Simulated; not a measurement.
# H3LuNiGa4Pr2, r2SCAN: a self-consistent calculation at fixed positions

Program: an electronic-structure code (development build), plane waves with its own PAW datasets. The cell is a stack of two films. It was generated, and needn't be a real material.

## Input

Lengths are in Å, energies in eV and positions fractional. Keys for the starting density, mixing and convergence are left out.

```yaml
crystal:
  lattice:
    - [4.044412, -0.098217, -0.063149]
    - [-0.098142, 3.893397, 0.082745]
    - [-0.201921, 0.264781, 12.595961]
  atoms:
    - { symbol: H, position: [0.843744, 0.641401, 0.058916] }
    - { symbol: H, position: [0.299531, 0.148819, 0.064023] }
    - { symbol: H, position: [0.341751, 0.64081, 0.158303] }
    - { symbol: Lu, position: [0.861643, 0.157725, 0.163183] }
    - { symbol: Ni, position: [0.39436, 0.640096, 0.065366] }
    - { symbol: Ga, position: [0.166172, 0.974431, 0.33075] }
    - { symbol: Ga, position: [0.174698, 0.50307, 0.685479] }
    - { symbol: Ga, position: [0.132032, 0.019984, 0.568796] }
    - { symbol: Ga, position: [0.133069, 0.493054, 0.928401] }
    - { symbol: Pr, position: [0.675988, 0.540915, 0.449355] }
    - { symbol: Pr, position: [0.63341, 0.977138, 0.797282] }
kpoints:
  mp_grid: { grid: [5, 5, 2], shift: [0.5, 0.5, 0.5] }
magnetization:
  spin_polarized: false
scf:
  occupations: { method: fermi_dirac }
  lower_state_search: standard
hamiltonian:
  pseudopotentials: { kind: paw }
  xc: r2scan
basis:
  ecutwfc: 500
```

## Result

- Free energy: -49693.1385 eV per cell, -4517.5580 eV per atom (its zero depends on the PAW datasets)
- Energy extrapolated to zero smearing: -49692.7758 eV per cell
- Valence electrons: 124
- k-points at the start of the run: 25
- Spin: not polarised

Electrons near each atom are the smooth valence density's integral over a sphere (radii in Å: H 0.66, Lu 1.40, Ni 1.38, Ga 1.40, Pr 1.40). The spheres may overlap, only waves up to 11 Å⁻¹ are summed, and the values aren't ionic charges.

| Atom | Electrons |
|---|---|
| H 1 | 0.63 |
| H 2 | 0.61 |
| H 3 | 0.99 |
| Lu 4 | 22.81 |
| Ni 5 | 18.37 |
| Ga 6 | 12.10 |
| Ga 7 | 12.19 |
| Ga 8 | 12.16 |
| Ga 9 | 12.20 |
| Pr 10 | 10.36 |
| Pr 11 | 10.37 |

Long-wave Fourier components of the smooth valence density, as its integral over the cell times exp(-iG·r), in electrons:

| h k l | d, Å | Re | Im |
|---|---|---|---|
| 0 0 1 | 12.583 | 11.8 | -10.1 |
| 0 0 2 | 6.292 | 2.31 | -20.6 |
| 0 0 3 | 4.194 | -5.93 | -11.8 |
| 1 0 0 | 4.039 | 15.9 | -16.2 |
| 0 1 0 | 3.887 | 0.49 | -0.86 |
| 1 0 -1 | 3.880 | -19.5 | 5.69 |
| 1 0 1 | 3.813 | 4.91 | -1.77 |
| 0 1 1 | 3.758 | -21.1 | -13.1 |
| 0 1 -1 | 3.672 | -7.05 | 15.1 |
| 1 0 -2 | 3.446 | -9.06 | -5.32 |
| 0 1 2 | 3.370 | -27.4 | 11.4 |
| 1 0 2 | 3.353 | -8.76 | -15.1 |
| 0 1 -2 | 3.248 | -10.6 | 14.2 |
| 0 0 4 | 3.146 | -15.8 | 0.52 |

This state isn't known to be the ground state.
